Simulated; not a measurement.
# MnBr2, PBE: a self-consistent calculation at fixed positions

Program: an electronic-structure code (development build), plane waves with its own PAW datasets. The system is an isolated atom, molecule or cluster in a periodic box.

## Input

Lengths are in Å, energies in eV and positions fractional. Keys for the starting density, mixing and convergence are left out.

```yaml
crystal:
  lattice:
    - [11.963422, 0.0, 0.0]
    - [0.0, 14.954709, 0.0]
    - [0.0, 0.0, 15.20821]
  atoms:
    - { symbol: Mn, position: [0.509847431, 0.503057293, 0.500444456], spin: 4.5 }
    - { symbol: Br, position: [0.505030461, 0.392110751, 0.614425226] }
    - { symbol: Br, position: [0.490152569, 0.607889249, 0.385574774] }
kpoints:
  mp_grid: { grid: [1, 1, 1], shift: [0.0, 0.0, 0.0] }
magnetization:
  spin_polarized: true
scf:
  occupations: { method: gaussian, width: 0.0403 }
hamiltonian:
  pseudopotentials: { kind: paw }
  xc: pbe
basis:
  ecutwfc: 420
```

## Result

- Free energy: -9466.1624 eV per cell, -3155.3875 eV per atom (its zero depends on the PAW datasets)
- Energy extrapolated to zero smearing: -9466.1624 eV per cell
- Valence electrons: 29
- k-points at the start of the run: 1
- Spin: collinear
- Total spin moment of the cell: about 5.0 μB

Electrons near each atom are the smooth valence density's integral over a sphere (radii in Å: Mn 1.40, Br 1.40). The spheres may overlap, only waves up to 11 Å⁻¹ are summed, and the values aren't ionic charges. The spin moments are the program's own, from other spheres that don't overlap.

| Atom | Electrons | Spin moment, μB |
|---|---|---|
| Mn 1 | 13.86 | 4.17 |
| Br 2 | 6.05 | 0.04 |
| Br 3 | 6.07 | 0.04 |

Long-wave Fourier components of the smooth valence density, as its integral over the cell times exp(-iG·r), in electrons:

| h k l | d, Å | Re | Im |
|---|---|---|---|
| 0 0 1 | 15.208 | -24.8 | 0.05 |
| 0 1 0 | 14.955 | -25.1 | 0.26 |
| 1 0 0 | 11.963 | -27.7 | 0.66 |
| 0 1 1 | 10.663 | 27.4 | -0.31 |
| 0 1 -1 | 10.663 | 16.4 | -0.22 |
| 1 0 1 | 9.403 | 23.4 | -0.75 |
| 1 0 -1 | 9.403 | 24.2 | -0.65 |
| 1 1 0 | 9.342 | 24.5 | -0.95 |
| 1 -1 0 | 9.342 | 23.7 | -0.44 |
| 1 1 1 | 7.960 | -26.2 | 0.95 |
| 1 1 -1 | 7.960 | -16.5 | 0.99 |
| 1 -1 1 | 7.960 | -15.3 | 0.58 |
| 1 -1 -1 | 7.960 | -26.3 | 0.35 |
| 0 0 2 | 7.604 | 15.3 | -0.08 |

This state isn't known to be the ground state.
